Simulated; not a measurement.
# Ga2YF6CdSn, PBE: a self-consistent calculation at fixed positions

Program: an electronic-structure code (development build), plane waves with its own PAW datasets. The cell is a stack of two films. It was generated, and needn't be a real material.

## Input

Lengths are in Å, energies in eV and positions fractional. Keys for the starting density, mixing and convergence are left out.

```yaml
crystal:
  lattice:
    - [4.711206, -0.039056, 0.00112]
    - [-2.391119, 4.365196, -0.096376]
    - [0.002181, -0.205078, 9.152618]
  atoms:
    - { symbol: Ga, position: [0.218972, 0.019409, 0.08885] }
    - { symbol: Ga, position: [0.583092, 0.695336, 0.084426] }
    - { symbol: "Y", position: [0.921697, 0.413974, 0.25709] }
    - { symbol: F, position: [0.140846, 0.223037, 0.659115] }
    - { symbol: F, position: [0.634703, 0.374772, 0.411489] }
    - { symbol: F, position: [0.516853, 0.12764, 0.905462] }
    - { symbol: F, position: [0.56647, 0.657204, 0.762106] }
    - { symbol: F, position: [0.724754, 0.834331, 0.37563] }
    - { symbol: F, position: [0.224003, 0.758472, 0.51089] }
    - { symbol: Cd, position: [0.842589, 0.461414, 0.694663] }
    - { symbol: Sn, position: [0.183944, 0.128144, 0.413952] }
kpoints:
  mp_grid: { grid: [5, 4, 2], shift: [0.0, 0.5, 0.5] }
magnetization:
  spin_polarized: false
scf:
  occupations: { method: fermi_dirac }
  lower_state_search: "off"
hamiltonian:
  pseudopotentials: { kind: paw }
  xc: pbe
basis:
  ecutwfc: 420
```

## Result

- Free energy: -30542.4212 eV per cell, -2776.5837 eV per atom (its zero depends on the PAW datasets)
- Energy extrapolated to zero smearing: -30542.3792 eV per cell
- Valence electrons: 113
- k-points at the start of the run: 20
- Spin: not polarised

Electrons near each atom are the smooth valence density's integral over a sphere (radii in Å: Ga 1.40, Y 1.40, F 0.96, Cd 1.40, Sn 1.40). The spheres may overlap, only waves up to 11 Å⁻¹ are summed, and the values aren't ionic charges.

| Atom | Electrons |
|---|---|
| Ga 1 | 11.94 |
| Ga 2 | 11.76 |
| Y 3 | 9.20 |
| F 4 | 6.63 |
| F 5 | 6.92 |
| F 6 | 6.62 |
| F 7 | 6.64 |
| F 8 | 6.76 |
| F 9 | 6.67 |
| Cd 10 | 18.49 |
| Sn 11 | 12.76 |

Long-wave Fourier components of the smooth valence density, as its integral over the cell times exp(-iG·r), in electrons:

| h k l | d, Å | Re | Im |
|---|---|---|---|
| 0 0 1 | 9.146 | -11.8 | -2.95 |
| 0 0 2 | 4.573 | -2.87 | -7.54 |
| 0 1 0 | 4.342 | -6.61 | -4.54 |
| 1 -1 0 | 4.170 | 6.43 | -17.9 |
| 1 0 0 | 4.112 | -0.10 | 5.14 |
| 0 1 -1 | 3.992 | 5.18 | 24.1 |
| 0 1 1 | 3.857 | 13.0 | -6.94 |
| 1 -1 1 | 3.825 | 4.83 | -8.02 |
| 1 0 -1 | 3.781 | -8.60 | -0.39 |
| 1 -1 -1 | 3.764 | -0.28 | 13.4 |
| 1 0 1 | 3.721 | -24.7 | 0.69 |
| 0 1 -2 | 3.221 | 15.2 | -3.04 |
| 1 -1 2 | 3.114 | 7.91 | -3.09 |
| 1 0 -2 | 3.090 | -6.09 | -10.8 |

This state isn't known to be the ground state.
